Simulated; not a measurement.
# TlCe, r2SCAN: a self-consistent calculation at fixed positions

Program: an electronic-structure code (development build), plane waves with its own PAW datasets. The cell is a known structure type with other elements put in, then strained and with its atoms displaced. It was generated, and needn't be a real material.

## Input

Lengths are in Å, energies in eV and positions fractional. Keys for the starting density, mixing and convergence are left out.

```yaml
crystal:
  lattice:
    - [3.910871, 0.004727, -0.013359]
    - [0.004727, 3.902396, -0.003082]
    - [-0.013359, -0.003082, 3.948098]
  atoms:
    - { symbol: Tl, position: [0.125845, 0.026068, 0.028065] }
    - { symbol: Ce, position: [0.500294, 0.544377, 0.51533] }
kpoints:
  mp_grid: { grid: [5, 5, 5], shift: [0.0, 0.5, 0.0] }
magnetization:
  spin_polarized: false
scf:
  occupations: { method: methfessel_paxton, width: 0.2427 }
  lower_state_search: standard
hamiltonian:
  pseudopotentials: { kind: paw }
  xc: r2scan
basis:
  ecutwfc: 500
```

## Result

- Free energy: -18048.4373 eV per cell, -9024.2186 eV per atom (its zero depends on the PAW datasets)
- Energy extrapolated to zero smearing: -18048.4397 eV per cell
- Valence electrons: 25
- k-points at the start of the run: 63
- Spin: not polarised

Electrons near each atom are the smooth valence density's integral over a sphere (radii in Å: Tl 1.40, Ce 1.40). The spheres may overlap, only waves up to 11 Å⁻¹ are summed, and the values aren't ionic charges.

| Atom | Electrons |
|---|---|
| Tl 1 | 11.45 |
| Ce 2 | 9.30 |

Long-wave Fourier components of the smooth valence density, as the integral over the cell of the density times exp(-iG·r), in electrons:

| h k l | d, Å | Re | Im |
|---|---|---|---|
| 0 0 1 | 3.948 | 2.21 | -0.94 |
| 1 0 0 | 3.911 | -0.30 | -6.34 |
| 0 1 0 | 3.902 | 2.48 | 0.36 |
| 1 0 -1 | 2.788 | 9.11 | -3.27 |
| 0 1 -1 | 2.778 | 10.1 | -0.62 |
| 0 1 1 | 2.773 | 9.51 | -3.51 |
| 1 0 1 | 2.769 | 7.44 | -5.54 |
| 1 1 0 | 2.766 | 7.36 | -6.20 |
| 1 -1 0 | 2.759 | 8.78 | -2.61 |
| 1 1 -1 | 2.272 | 0.87 | -2.81 |
| 1 -1 -1 | 2.265 | 1.85 | -2.93 |
| 1 1 1 | 2.259 | -0.33 | -3.27 |
| 1 -1 1 | 2.258 | 0.76 | -3.76 |
| 0 0 2 | 1.974 | 4.88 | -1.54 |

This state isn't known to be the ground state. Spin polarisation was switched off, and a magnetic state may lie much lower.
